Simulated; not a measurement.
# Si2LuPt2, PBE with spin-orbit coupling: a self-consistent calculation at fixed positions

Program: an electronic-structure code (development build), plane waves with its own PAW datasets. The cell is strained, with displaced atoms. It was generated, and needn't be a real material.

## Input

Lengths are in Å, energies in eV and positions fractional. Keys for the starting density, mixing and convergence are left out.

```yaml
crystal:
  lattice:
    - [0.017954, 4.238659, -0.024187]
    - [4.109386, 0.017954, 0.006967]
    - [2.055216, 2.157656, -4.978222]
  atoms:
    - { symbol: Si, position: [0.355934, 0.378338, 0.264272] }
    - { symbol: Si, position: [0.662152, 0.631968, 0.728295] }
    - { symbol: Lu, position: [0.000579, 0.983167, 0.969291] }
    - { symbol: Pt, position: [0.742585, 0.203831, 0.512228] }
    - { symbol: Pt, position: [0.252051, 0.750539, 0.486306] }
kpoints:
  mp_grid: { grid: [5, 5, 4], shift: [0.5, 0.5, 0.5] }
magnetization:
  noncollinear: true
  spin_orbit: true
scf:
  occupations: { method: fermi_dirac }
hamiltonian:
  pseudopotentials: { kind: paw_fr }
  xc: pbe
basis:
  ecutwfc: 420
```

## Result

- Free energy: -41140.2530 eV per cell, -8228.0506 eV per atom (its zero depends on the PAW datasets)
- Energy extrapolated to zero smearing: -41140.2115 eV per cell
- Valence electrons: 69
- k-points at the start of the run: 50
- Spin: spinor wavefunctions, with every site's spin moment under 0.01 μB

Electrons near each atom are the smooth valence density's integral over a sphere (radii in Å: Si 1.40, Lu 1.40, Pt 1.40). The spheres may overlap, only waves up to 11 Å⁻¹ are summed, and the values aren't ionic charges.

| Atom | Electrons |
|---|---|
| Si 1 | 3.90 |
| Si 2 | 4.09 |
| Lu 3 | 22.76 |
| Pt 4 | 17.38 |
| Pt 5 | 17.39 |

Long-wave Fourier components of the smooth valence density, as its integral over the cell times exp(-iG·r), in electrons:

| h k l | d, Å | Re | Im |
|---|---|---|---|
| 0 0 1 | 4.969 | -9.20 | 3.95 |
| 1 0 1 | 3.915 | 14.9 | 3.76 |
| 1 0 0 | 3.882 | 16.5 | 0.05 |
| 0 1 0 | 3.802 | 20.4 | 2.68 |
| 0 1 1 | 3.793 | 14.5 | 5.46 |
| 1 1 1 | 2.963 | -2.82 | 1.24 |
| 1 -1 0 | 2.938 | -2.24 | 0.81 |
| 1 0 2 | 2.625 | 18.1 | 5.94 |
| 1 0 -1 | 2.595 | 18.5 | -3.13 |
| 0 1 -1 | 2.583 | 12.3 | -2.03 |
| 0 1 2 | 2.575 | 14.4 | 7.28 |
| 1 1 2 | 2.551 | 31.5 | 10.3 |
| 1 -1 1 | 2.541 | 33.0 | -0.90 |
| 1 1 0 | 2.539 | 32.6 | 4.48 |

This state isn't known to be the ground state.
